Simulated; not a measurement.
# NCo3Si2, ωPBEh: a self-consistent calculation at fixed positions

Program: an electronic-structure code (development build), plane waves with its own PAW datasets. The cell is a known structure type with other elements put in, at an estimated volume. It was generated, and needn't be a real material.

## Input

Lengths are in Å, energies in eV and positions fractional. Keys for the starting density, mixing and convergence are left out.

```yaml
crystal:
  lattice:
    - [5.01822117, 0.0, 0.0]
    - [-2.50911108, 4.34590928, 0.0]
    - [0.0, 0.0, 3.05568535]
  atoms:
    - { symbol: "N", position: [0.0, 0.0, 0.0], spin: 0.0 }
    - { symbol: Co, position: [0.5, 0.0, 0.5], spin: 3.0 }
    - { symbol: Co, position: [0.5, 0.5, 0.5], spin: 3.0 }
    - { symbol: Co, position: [0.0, 0.5, 0.5], spin: 3.0 }
    - { symbol: Si, position: [0.3333, 0.6667, 0.0], spin: 0.0 }
    - { symbol: Si, position: [0.6666, 0.3333, 0.0], spin: 0.0 }
kpoints:
  mp_grid: { grid: [4, 4, 6], shift: [0, 0, 0] }
magnetization:
  spin_polarized: true
scf:
  occupations: { method: fermi_dirac, width: 0.0339 }
hamiltonian:
  pseudopotentials: { kind: paw }
  xc: wpbeh
basis:
  ecutwfc: 420
```

## Result

- Free energy: -17024.3729 eV per cell, -2837.3955 eV per atom (its zero depends on the PAW datasets)
- Energy extrapolated to zero smearing: -17024.3717 eV per cell
- Valence electrons: 64
- k-points at the start of the run: 28
- Spin: collinear
- Total spin moment of the cell: about 2.3 μB

Electrons near each atom are the smooth valence density's integral over a sphere (radii in Å: N 1.02, Co 1.39, Si 1.40). The spheres may overlap, only waves up to 11 Å⁻¹ are summed, and the values aren't ionic charges. The spin moments are the program's own, from other spheres that don't overlap.

| Atom | Electrons | Spin moment, μB |
|---|---|---|
| N 1 | 4.24 | -1.60 |
| Co 2 | 17.68 | 1.19 |
| Co 3 | 17.68 | 1.19 |
| Co 4 | 17.68 | 1.19 |
| Si 5 | 5.04 | -0.02 |
| Si 6 | 5.04 | -0.02 |

Long-wave Fourier components of the smooth valence density, as its integral over the cell times exp(-iG·r), in electrons:

| h k l | d, Å | Re | Im |
|---|---|---|---|
| 0 1 0 | 4.346 | -12.7 | 0.00 |
| 1 0 0 | 4.346 | -12.7 | 0.00 |
| 1 -1 0 | 4.346 | -12.7 | 0.00 |
| 0 0 1 | 3.056 | -32.5 | 0.00 |
| 1 1 0 | 2.509 | -7.41 | 0.00 |
| 1 -2 0 | 2.509 | -7.41 | 0.00 |
| 2 -1 0 | 2.509 | -7.41 | 0.00 |
| 0 1 1 | 2.500 | 13.5 | 0.00 |
| 0 1 -1 | 2.500 | 13.5 | 0.00 |
| 1 0 1 | 2.500 | 13.5 | 0.00 |
| 1 0 -1 | 2.500 | 13.5 | 0.00 |
| 1 -1 1 | 2.500 | 13.5 | 0.00 |
| 1 -1 -1 | 2.500 | 13.5 | 0.00 |
| 0 2 0 | 2.173 | 33.1 | 0.00 |

This state isn't known to be the ground state. A hybrid can settle in a wrong state on a partly filled d or f shell, so these values are doubtful.
